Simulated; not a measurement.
# BaTaO3, PBE: a self-consistent calculation at fixed positions

Program: an electronic-structure code (development build), plane waves with its own PAW datasets. The cell is a known structure type with other elements put in, then strained and with its atoms displaced. It was generated, and needn't be a real material.

## Input

Lengths are in Å, energies in eV and positions fractional. Keys for the starting density, mixing and convergence are left out.

```yaml
crystal:
  lattice:
    - [4.230333, 0.038789, -0.014838]
    - [0.038789, 4.16706, -0.036669]
    - [-0.014838, -0.036669, 4.084924]
  atoms:
    - { symbol: Ba, position: [0.492718, 0.532073, 0.514638] }
    - { symbol: Ta, position: [0.994227, 0.006232, 0.983195] }
    - { symbol: O, position: [0.021257, 0.002099, 0.495943] }
    - { symbol: O, position: [0.523804, 0.973302, 0.99408] }
    - { symbol: O, position: [0.029207, 0.513494, 0.010333] }
kpoints:
  mp_grid: { grid: [4, 4, 5], shift: [0.0, 0.5, 0.5] }
magnetization:
  spin_polarized: false
scf:
  occupations: { method: fermi_dirac, width: 0.0106 }
  lower_state_search: "off"
hamiltonian:
  pseudopotentials: { kind: paw }
  xc: pbe
basis:
  ecutwfc: 420
```

## Result

- Free energy: -17590.6875 eV per cell, -3518.1375 eV per atom (its zero depends on the PAW datasets)
- Energy extrapolated to zero smearing: -17590.6871 eV per cell
- Valence electrons: 41
- k-points at the start of the run: 40
- Spin: not polarised

Electrons near each atom are the smooth valence density's integral over a sphere (radii in Å: Ba 1.40, Ta 1.40, O 0.95). The spheres may overlap, only waves up to 11 Å⁻¹ are summed, and the values aren't ionic charges.

| Atom | Electrons |
|---|---|
| Ba 1 | 7.41 |
| Ta 2 | 11.57 |
| O 3 | 5.74 |
| O 4 | 5.71 |
| O 5 | 5.71 |

Long-wave Fourier components of the smooth valence density, as the integral over the cell of the density times exp(-iG·r), in electrons:

| h k l | d, Å | Re | Im |
|---|---|---|---|
| 1 0 0 | 4.230 | 8.43 | -0.81 |
| 0 1 0 | 4.166 | 8.48 | 2.02 |
| 0 0 1 | 4.084 | 8.40 | 1.13 |
| 1 1 0 | 2.996 | 5.46 | -0.08 |
| 1 0 -1 | 2.948 | 5.27 | 1.03 |
| 0 1 -1 | 2.943 | 5.08 | -0.44 |
| 1 -1 0 | 2.941 | 5.28 | 2.60 |
| 1 0 1 | 2.928 | 4.99 | 0.65 |
| 0 1 1 | 2.891 | 4.79 | 1.00 |
| 1 1 -1 | 2.436 | -8.53 | 1.12 |
| 1 1 1 | 2.396 | -8.20 | 2.49 |
| 1 -1 1 | 2.396 | -8.32 | 2.59 |
| 1 -1 -1 | 2.378 | -8.03 | 1.18 |
| 2 0 0 | 2.115 | 14.5 | -2.62 |

This state isn't known to be the ground state.
